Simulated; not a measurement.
# SSi3Ga4, B3LYP: a self-consistent calculation at fixed positions

Program: an electronic-structure code (development build), plane waves with its own PAW datasets. The cell is a known structure type with other elements put in, at an estimated volume. It was generated, and needn't be a real material.

## Input

Lengths are in Å, energies in eV and positions fractional. Keys for the starting density, mixing and convergence are left out.

```yaml
crystal:
  lattice:
    - [0.0, 5.351447, 0.0]
    - [5.351447, 0.0, 0.0]
    - [2.675723, 2.675723, -5.367211]
  atoms:
    - { symbol: S, position: [0.0, 0.0, 0.0] }
    - { symbol: Si, position: [0.5, 0.5, 0.0] }
    - { symbol: Ga, position: [0.6386, 0.1242, 0.2372] }
    - { symbol: Ga, position: [0.8758, 0.8758, 0.7628] }
    - { symbol: Ga, position: [0.1242, 0.6386, 0.2372] }
    - { symbol: Ga, position: [0.3614, 0.3614, 0.7628] }
    - { symbol: Si, position: [0.25, 0.75, 0.5] }
    - { symbol: Si, position: [0.75, 0.25, 0.5] }
kpoints:
  mp_grid: { grid: [2, 2, 2], shift: [0, 0, 0] }
magnetization:
  spin_polarized: false
scf:
  occupations: { method: fermi_dirac }
hamiltonian:
  pseudopotentials: { kind: paw }
  xc: b3lyp
basis:
  ecutwfc: 420
```

## Result

The hybrid ran on the mesh above. Its free energy and density were then corrected to a 4×4×4 mesh, by adding the change that a BLYP run showed between the two meshes.

- Free energy: -17991.6200 eV per cell, -2248.9525 eV per atom (its zero depends on the PAW datasets)
- Valence electrons: 70
- k-points at the start of the run: 4
- Spin: not polarised

Electrons near each atom are the smooth valence density's integral over a sphere (radii in Å: S 1.32, Si 1.40, Ga 1.40). The spheres may overlap, only waves up to 11 Å⁻¹ are summed, and the values aren't ionic charges.

| Atom | Electrons |
|---|---|
| S 1 | 5.65 |
| Si 2 | 3.59 |
| Ga 3 | 12.50 |
| Ga 4 | 12.50 |
| Ga 5 | 12.50 |
| Ga 6 | 12.50 |
| Si 7 | 3.45 |
| Si 8 | 3.45 |

Long-wave Fourier components of the smooth valence density, as its integral over the cell times exp(-iG·r), in electrons:

| h k l | d, Å | Re | Im |
|---|---|---|---|
| 0 0 1 | 5.367 | 5.48 | 0.00 |
| 0 1 0 | 4.789 | 3.20 | 0.00 |
| 0 1 1 | 4.789 | 3.20 | 0.00 |
| 1 0 0 | 4.789 | 3.20 | 0.00 |
| 1 0 1 | 4.789 | 3.20 | 0.00 |
| 1 1 1 | 3.784 | 1.78 | 0.00 |
| 1 -1 0 | 3.784 | 1.78 | 0.00 |
| 1 1 0 | 3.093 | 6.44 | 36.9 |
| 1 1 2 | 3.093 | 6.44 | -36.9 |
| 1 -1 1 | 3.093 | 6.44 | 36.9 |
| 1 -1 -1 | 3.093 | 6.44 | -36.9 |
| 0 1 2 | 2.974 | 0.44 | 0.00 |
| 0 1 -1 | 2.974 | 0.44 | 0.00 |
| 1 0 2 | 2.974 | 0.44 | 0.00 |

This state isn't known to be the ground state.
